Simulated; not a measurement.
# KYb2F7, r2SCAN: a self-consistent calculation at fixed positions

Program: an electronic-structure code (development build), plane waves with its own PAW datasets. The cell is a slab in vacuum. It was generated, and needn't be a real material.

## Input

Lengths are in Å, energies in eV and positions fractional. Keys for the starting density, mixing and convergence are left out.

```yaml
crystal:
  lattice:
    - [4.104845, 0.0, 0.0]
    - [0.032569, -6.323204, 0.0]
    - [0.0, 0.0, 15.45948]
  atoms:
    - { symbol: K, position: [0.495121, 0.428903, 0.061174] }
    - { symbol: Yb, position: [0.000352, 0.986989, 0.174483] }
    - { symbol: Yb, position: [0.000451, 0.442685, 0.310859] }
    - { symbol: F, position: [0.997919, 0.333133, 0.180408] }
    - { symbol: F, position: [0.016713, 0.092974, 0.307033] }
    - { symbol: F, position: [0.997168, 0.109471, 0.041487] }
    - { symbol: F, position: [0.98957, 0.736151, 0.081647] }
    - { symbol: F, position: [0.508209, 0.014709, 0.1671] }
    - { symbol: F, position: [0.505564, 0.409045, 0.317785] }
    - { symbol: F, position: [0.894482, 0.710941, 0.243226] }
kpoints:
  mp_grid: { grid: [5, 3, 1], shift: [0.0, 0.5, 0.0] }
magnetization:
  spin_polarized: false
scf:
  occupations: { method: gaussian, width: 0.0118 }
  lower_state_search: standard
hamiltonian:
  pseudopotentials: { kind: paw }
  xc: r2scan
basis:
  ecutwfc: 500
```

## Result

- Free energy: -34836.2289 eV per cell, -3483.6229 eV per atom (its zero depends on the PAW datasets)
- Energy extrapolated to zero smearing: -34836.2258 eV per cell
- Valence electrons: 106
- k-points at the start of the run: 8
- Spin: not polarised

Electrons near each atom are the smooth valence density's integral over a sphere (radii in Å: K 1.40, Yb 1.40, F 0.96). The spheres may overlap, only waves up to 11 Å⁻¹ are summed, and the values aren't ionic charges.

| Atom | Electrons |
|---|---|
| K 1 | 7.79 |
| Yb 2 | 22.33 |
| Yb 3 | 22.33 |
| F 4 | 6.78 |
| F 5 | 6.77 |
| F 6 | 6.68 |
| F 7 | 6.70 |
| F 8 | 6.81 |
| F 9 | 6.81 |
| F 10 | 6.82 |

Long-wave Fourier components of the smooth valence density, as the integral over the cell of the density times exp(-iG·r), in electrons:

| h k l | d, Å | Re | Im |
|---|---|---|---|
| 0 0 1 | 15.460 | 24.5 | -83.3 |
| 0 0 2 | 7.730 | -37.9 | -19.7 |
| 0 1 0 | 6.323 | 1.13 | -13.9 |
| 0 1 1 | 5.853 | 6.92 | 2.45 |
| 0 1 -1 | 5.853 | 27.8 | 2.88 |
| 0 0 3 | 5.153 | 4.75 | 6.98 |
| 0 1 2 | 4.894 | 10.0 | -25.7 |
| 0 1 -2 | 4.894 | -6.79 | 34.7 |
| 1 0 0 | 4.105 | 49.0 | 4.10 |
| 0 1 3 | 3.995 | -35.1 | -16.0 |
| 0 1 -3 | 3.995 | -38.0 | -8.99 |
| 1 0 1 | 3.967 | 11.4 | -40.7 |
| 1 0 -1 | 3.967 | 3.66 | 42.3 |
| 0 0 4 | 3.865 | -2.69 | -18.0 |

This state isn't known to be the ground state.
